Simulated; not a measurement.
# S5Sr5, a composed functional: a self-consistent calculation at fixed positions

Program: an electronic-structure code (development build), plane waves with its own PAW datasets. The cell is a slab in vacuum. It was generated, and needn't be a real material.

## Input

Lengths are in Å, energies in eV and positions fractional. Keys for the starting density, mixing and convergence are left out.

```yaml
crystal:
  lattice:
    - [4.395874, 0.0, 0.0]
    - [-2.218342, 3.711749, 0.0]
    - [0.0, 0.0, 25.933025]
  atoms:
    - { symbol: S, position: [0.115964, 0.951755, 0.030899] }
    - { symbol: S, position: [0.359342, 0.504746, 0.168624] }
    - { symbol: S, position: [0.720306, 0.147983, 0.308942] }
    - { symbol: S, position: [0.983562, 0.768174, 0.443849] }
    - { symbol: S, position: [0.310978, 0.39197, 0.583277] }
    - { symbol: Sr, position: [0.708955, 0.170819, 0.095004] }
    - { symbol: Sr, position: [0.036418, 0.81695, 0.238122] }
    - { symbol: Sr, position: [0.302808, 0.472861, 0.373733] }
    - { symbol: Sr, position: [0.599607, 0.059653, 0.514008] }
    - { symbol: Sr, position: [0.968294, 0.699191, 0.651536] }
kpoints:
  mp_grid: { grid: [5, 5, 1], shift: [0.5, 0.5, 0.0] }
magnetization:
  spin_polarized: false
scf:
  occupations: { method: fermi_dirac }
  lower_state_search: "off"
hamiltonian:
  pseudopotentials: { kind: paw }
  xc: { exchange: slater, correlation: lda }
basis:
  ecutwfc: 420
```

## Result

- Free energy: -21586.1827 eV per cell, -2158.6183 eV per atom (its zero depends on the PAW datasets)
- Energy extrapolated to zero smearing: -21586.0763 eV per cell
- Valence electrons: 80
- k-points at the start of the run: 13
- Spin: not polarised

Electrons near each atom are the smooth valence density's integral over a sphere (radii in Å: S 1.32, Sr 1.40). The spheres may overlap, only waves up to 11 Å⁻¹ are summed, and the values aren't ionic charges.

| Atom | Electrons |
|---|---|
| S 1 | 5.05 |
| S 2 | 5.25 |
| S 3 | 5.31 |
| S 4 | 5.27 |
| S 5 | 5.28 |
| Sr 6 | 8.02 |
| Sr 7 | 7.99 |
| Sr 8 | 8.04 |
| Sr 9 | 8.01 |
| Sr 10 | 7.96 |

Long-wave Fourier components of the smooth valence density, as its integral over the cell times exp(-iG·r), in electrons:

| h k l | d, Å | Re | Im |
|---|---|---|---|
| 0 0 1 | 25.933 | -17.6 | -24.5 |
| 0 0 2 | 12.966 | 5.69 | -15.7 |
| 0 0 3 | 8.644 | 3.71 | -0.88 |
| 0 0 4 | 6.483 | -5.02 | -4.67 |
| 0 0 5 | 5.187 | -0.73 | -7.52 |
| 0 0 6 | 4.322 | 1.63 | -3.31 |
| 1 -1 0 | 3.792 | -3.25 | -3.79 |
| 1 0 0 | 3.773 | 5.13 | -1.35 |
| 1 -1 1 | 3.752 | 4.57 | -0.19 |
| 1 -1 -1 | 3.752 | -4.50 | -2.46 |
| 1 0 1 | 3.734 | 0.38 | 2.71 |
| 1 0 -1 | 3.734 | 2.41 | 1.04 |
| 0 1 0 | 3.712 | 2.54 | 2.04 |
| 0 0 7 | 3.705 | -10.1 | 5.19 |

This state isn't known to be the ground state.
